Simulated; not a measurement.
# W2O, HSE06: a self-consistent calculation at fixed positions

Program: an electronic-structure code (development build), plane waves with its own PAW datasets. The cell is a known structure type with other elements put in, at an estimated volume. It was generated, and needn't be a real material.

## Input

Lengths are in Å, energies in eV and positions fractional. Keys for the starting density, mixing and convergence are left out.

```yaml
crystal:
  lattice:
    - [1.50497105, 2.6066811, 0.0]
    - [-1.50497105, 2.6066811, 0.0]
    - [0.0, 0.0, 4.85916847]
  atoms:
    - { symbol: W, position: [0.6667, 0.6666, 0.27874], spin: 1.0 }
    - { symbol: W, position: [0.3333, 0.3334, 0.72126], spin: 1.0 }
    - { symbol: O, position: [0.0, 0.0, 0.0] }
kpoints:
  mp_grid: { grid: [4, 4, 2], shift: [0, 0, 0] }
magnetization:
  spin_polarized: true
scf:
  occupations: { method: fermi_dirac }
hamiltonian:
  pseudopotentials: { kind: paw }
  xc: hse06
basis:
  ecutwfc: 420
```

## Result

The hybrid ran on the mesh above. Its free energy and density were then corrected to a 7×7×4 mesh, by adding the change that a PBE run showed between the two meshes.

- Free energy: -21335.2296 eV per cell, -7111.7432 eV per atom (its zero depends on the PAW datasets)
- Valence electrons: 34
- k-points at the start of the run: 14
- Spin: collinear
- Total spin moment of the cell: about 0.1 μB

Electrons near each atom are the smooth valence density's integral over a sphere (radii in Å: W 1.40, O 0.95). The spheres may overlap, only waves up to 11 Å⁻¹ are summed, and the values aren't ionic charges. The spin moments are the program's own, from other spheres that don't overlap.

| Atom | Electrons | Spin moment, μB |
|---|---|---|
| W 1 | 12.56 | 0.03 |
| W 2 | 12.56 | 0.03 |
| O 3 | 5.84 | 0.01 |

Long-wave Fourier components of the smooth valence density, as its integral over the cell times exp(-iG·r), in electrons:

| h k l | d, Å | Re | Im |
|---|---|---|---|
| 0 0 1 | 4.859 | 1.19 | 0.00 |
| 0 1 0 | 2.607 | -2.22 | 0.00 |
| 1 0 0 | 2.607 | -2.21 | 0.00 |
| 1 1 0 | 2.607 | -2.21 | 0.00 |
| 0 0 2 | 2.430 | -6.35 | 0.00 |
| 0 1 1 | 2.297 | 12.9 | 0.00 |
| 0 1 -1 | 2.297 | -4.06 | 0.00 |
| 1 0 1 | 2.297 | 12.9 | 0.00 |
| 1 0 -1 | 2.297 | -4.06 | 0.00 |
| 1 1 1 | 2.297 | -4.06 | 0.00 |
| 1 1 -1 | 2.297 | 12.9 | 0.00 |
| 0 1 2 | 1.777 | 3.72 | 0.00 |
| 0 1 -2 | 1.777 | 7.09 | 0.00 |
| 1 0 2 | 1.777 | 3.72 | 0.00 |

This state isn't known to be the ground state.
